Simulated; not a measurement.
# CdCl2, PBEsol: a self-consistent calculation at fixed positions

Program: an electronic-structure code (development build), plane waves with its own PAW datasets. The cell matches entry 1011332 of the Crystallography Open Database, at 1.021 times its volume per atom.

## Input

Lengths are in Å, energies in eV and positions fractional. Keys for the starting density, mixing and convergence are left out.

```yaml
crystal:
  lattice:
    - [6.2728283, 0.0, 0.0]
    - [5.07289565, 3.68973198, 0.0]
    - [5.07289565, 1.64975384, 3.3003736]
  atoms:
    - { symbol: Cd, position: [0.0, 0.0, 0.0] }
    - { symbol: Cl, position: [0.25, 0.25, 0.25] }
    - { symbol: Cl, position: [0.75, 0.75, 0.75] }
kpoints:
  mp_grid: { grid: [5, 5, 5], shift: [0.5, 0.5, 0.5] }
magnetization:
  spin_polarized: false
scf:
  occupations: { method: fermi_dirac, width: 0.0584 }
  lower_state_search: "off"
hamiltonian:
  pseudopotentials: { kind: paw }
  xc: pbesol
basis:
  ecutwfc: 420
```

## Result

- Free energy: -10308.8978 eV per cell, -3436.2993 eV per atom (its zero depends on the PAW datasets)
- Energy extrapolated to zero smearing: -10308.8978 eV per cell
- Valence electrons: 34
- k-points at the start of the run: 19
- Spin: not polarised

Electrons near each atom are the smooth valence density's integral over a sphere (radii in Å: Cd 1.40, Cl 1.28). The spheres may overlap, only waves up to 11 Å⁻¹ are summed, and the values aren't ionic charges.

| Atom | Electrons |
|---|---|
| Cd 1 | 18.55 |
| Cl 2 | 6.16 |
| Cl 3 | 6.16 |

Long-wave Fourier components of the smooth valence density, as its integral over the cell times exp(-iG·r), in electrons:

| h k l | d, Å | Re | Im |
|---|---|---|---|
| 1 1 1 | 5.859 | 17.6 | 0.00 |
| 0 0 1 | 3.300 | 14.2 | 0.00 |
| 0 1 0 | 3.300 | 14.2 | 0.00 |
| 1 0 0 | 3.300 | 14.2 | 0.00 |
| 0 1 1 | 3.139 | 6.37 | 0.00 |
| 1 1 0 | 3.139 | 6.37 | 0.00 |
| 1 0 1 | 3.139 | 6.37 | 0.00 |
| 2 2 2 | 2.930 | 6.54 | 0.00 |
| 1 2 1 | 2.669 | 18.1 | 0.00 |
| 2 1 1 | 2.669 | 18.1 | 0.00 |
| 1 1 2 | 2.669 | 18.1 | 0.00 |
| 1 2 2 | 2.429 | 11.3 | 0.00 |
| 2 1 2 | 2.429 | 11.3 | 0.00 |
| 2 2 1 | 2.429 | 11.3 | 0.00 |

This state isn't known to be the ground state.
